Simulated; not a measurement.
# Mn4Sr4Sn4S, r2SCAN: a self-consistent calculation at fixed positions

Program: an electronic-structure code (development build), plane waves with its own PAW datasets. The cell is a crystal's, with a point defect. It was generated, and needn't be a real material.

## Input

Lengths are in Å, energies in eV and positions fractional. Keys for the starting density, mixing and convergence are left out.

```yaml
crystal:
  lattice:
    - [9.769846, 0.113735, 0.001668]
    - [0.056867, 4.756111, 0.045959]
    - [0.001388, 0.0765, 8.091952]
  atoms:
    - { symbol: Mn, position: [0.379773, 0.246495, 0.479046] }
    - { symbol: Mn, position: [0.847434, 0.220262, 0.500945] }
    - { symbol: Mn, position: [0.130068, 0.771346, 0.497233] }
    - { symbol: Mn, position: [0.630001, 0.772003, 0.472749] }
    - { symbol: Sr, position: [0.122735, 0.257248, 0.183549] }
    - { symbol: Sr, position: [0.609735, 0.253661, 0.171952] }
    - { symbol: Sr, position: [0.374121, 0.778695, 0.839892] }
    - { symbol: Sr, position: [0.878305, 0.724844, 0.836204] }
    - { symbol: Sn, position: [0.133536, 0.229292, 0.717939] }
    - { symbol: Sn, position: [0.616842, 0.252015, 0.719816] }
    - { symbol: Sn, position: [0.381815, 0.76812, 0.294345] }
    - { symbol: Sn, position: [0.868985, 0.778026, 0.294066] }
    - { symbol: S, position: [0.058576, 0.748692, 0.098322] }
kpoints:
  mp_grid: { grid: [2, 4, 3], shift: [0.0, 0.5, 0.0] }
magnetization:
  spin_polarized: false
scf:
  occupations: { method: fermi_dirac }
  lower_state_search: "off"
hamiltonian:
  pseudopotentials: { kind: paw }
  xc: r2scan
basis:
  ecutwfc: 500
```

## Result

- Free energy: -54890.5105 eV per cell, -4222.3470 eV per atom (its zero depends on the PAW datasets)
- Energy extrapolated to zero smearing: -54890.0858 eV per cell
- Valence electrons: 162
- k-points at the start of the run: 12
- Spin: not polarised

Electrons near each atom are the smooth valence density's integral over a sphere (radii in Å: Mn 1.40, Sr 1.40, Sn 1.40, S 1.32). The spheres may overlap, only waves up to 11 Å⁻¹ are summed, and the values aren't ionic charges.

| Atom | Electrons |
|---|---|
| Mn 1 | 14.00 |
| Mn 2 | 13.99 |
| Mn 3 | 13.95 |
| Mn 4 | 14.01 |
| Sr 5 | 8.20 |
| Sr 6 | 8.00 |
| Sr 7 | 7.97 |
| Sr 8 | 8.00 |
| Sn 9 | 12.20 |
| Sn 10 | 12.21 |
| Sn 11 | 12.30 |
| Sn 12 | 12.33 |
| S 13 | 5.59 |

Long-wave Fourier components of the smooth valence density, as its integral over the cell times exp(-iG·r), in electrons:

| h k l | d, Å | Re | Im |
|---|---|---|---|
| 1 0 0 | 9.768 | 0.94 | -1.10 |
| 0 0 1 | 8.091 | -47.5 | -7.89 |
| 1 0 1 | 6.231 | 5.54 | -2.99 |
| 1 0 -1 | 6.231 | 5.33 | -3.51 |
| 2 0 0 | 4.884 | -0.05 | -3.81 |
| 0 1 0 | 4.755 | 10.3 | 3.91 |
| 1 1 0 | 4.315 | 2.22 | 6.26 |
| 1 -1 0 | 4.236 | -0.64 | -6.61 |
| 2 0 1 | 4.181 | 24.0 | -5.15 |
| 2 0 -1 | 4.181 | -7.54 | 0.65 |
| 0 1 1 | 4.134 | 13.9 | 1.27 |
| 0 1 -1 | 4.065 | -27.7 | 4.24 |
| 0 0 2 | 4.045 | -0.96 | 8.04 |
| 1 1 1 | 3.835 | 1.24 | 0.88 |

This state isn't known to be the ground state.
